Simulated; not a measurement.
# K2Yb2Se4, PBE: a self-consistent calculation at fixed positions

Program: an electronic-structure code (development build), plane waves with its own PAW datasets. The cell is strained, with displaced atoms. It was generated, and needn't be a real material.

## Input

Lengths are in Å, energies in eV and positions fractional. Keys for the starting density, mixing and convergence are left out.

```yaml
crystal:
  lattice:
    - [6.247092, 3.360214, 0.214489]
    - [-2.252945, 3.655669, 0.113164]
    - [-2.074418, 1.562105, 7.583011]
  atoms:
    - { symbol: K, position: [0.240352, 0.255313, 0.514527] }
    - { symbol: K, position: [0.741192, 0.768339, 0.498734] }
    - { symbol: Yb, position: [0.024003, 0.01489, 0.005582] }
    - { symbol: Yb, position: [0.522998, 0.526719, 0.991632] }
    - { symbol: Se, position: [0.09982, 0.597529, 0.798383] }
    - { symbol: Se, position: [0.622879, 0.1041, 0.787766] }
    - { symbol: Se, position: [0.388413, 0.892091, 0.186856] }
    - { symbol: Se, position: [0.855253, 0.438451, 0.19995] }
kpoints:
  mp_grid: { grid: [3, 5, 3], shift: [0.5, 0.0, 0.5] }
magnetization:
  spin_polarized: false
scf:
  occupations: { method: fermi_dirac }
  lower_state_search: "off"
hamiltonian:
  pseudopotentials: { kind: paw }
  xc: pbe
basis:
  ecutwfc: 420
```

## Result

- Free energy: -52553.2491 eV per cell, -6569.1561 eV per atom (its zero depends on the PAW datasets)
- Energy extrapolated to zero smearing: -52553.0494 eV per cell
- Valence electrons: 130
- k-points at the start of the run: 23
- Spin: not polarised

Electrons near each atom are the smooth valence density's integral over a sphere (radii in Å: K 1.40, Yb 1.40, Se 1.40). The spheres may overlap, only waves up to 11 Å⁻¹ are summed, and the values aren't ionic charges.

| Atom | Electrons |
|---|---|
| K 1 | 7.85 |
| K 2 | 7.87 |
| Yb 3 | 22.03 |
| Yb 4 | 22.05 |
| Se 5 | 15.12 |
| Se 6 | 15.10 |
| Se 7 | 15.08 |
| Se 8 | 15.11 |

Long-wave Fourier components of the smooth valence density, as the integral over the cell of the density times exp(-iG·r), in electrons:

| h k l | d, Å | Re | Im |
|---|---|---|---|
| 0 0 1 | 7.543 | 47.0 | 1.85 |
| 1 0 0 | 7.054 | -0.83 | 3.69 |
| 1 0 -1 | 5.410 | -1.47 | -1.47 |
| 1 0 1 | 4.928 | 0.48 | 0.60 |
| 0 1 1 | 4.181 | 2.93 | 3.78 |
| 0 1 0 | 4.059 | -1.54 | 4.17 |
| 0 0 2 | 3.772 | 8.31 | -3.77 |
| 1 -1 -1 | 3.725 | 17.8 | -2.49 |
| 1 -1 0 | 3.556 | 0.50 | -3.80 |
| 2 0 0 | 3.527 | 25.8 | -11.7 |
| 1 1 0 | 3.481 | 11.4 | -9.66 |
| 1 1 1 | 3.481 | -2.01 | -12.3 |
| 1 0 -2 | 3.463 | 1.53 | -4.55 |
| 0 1 2 | 3.355 | 3.21 | -3.75 |

This state isn't known to be the ground state.
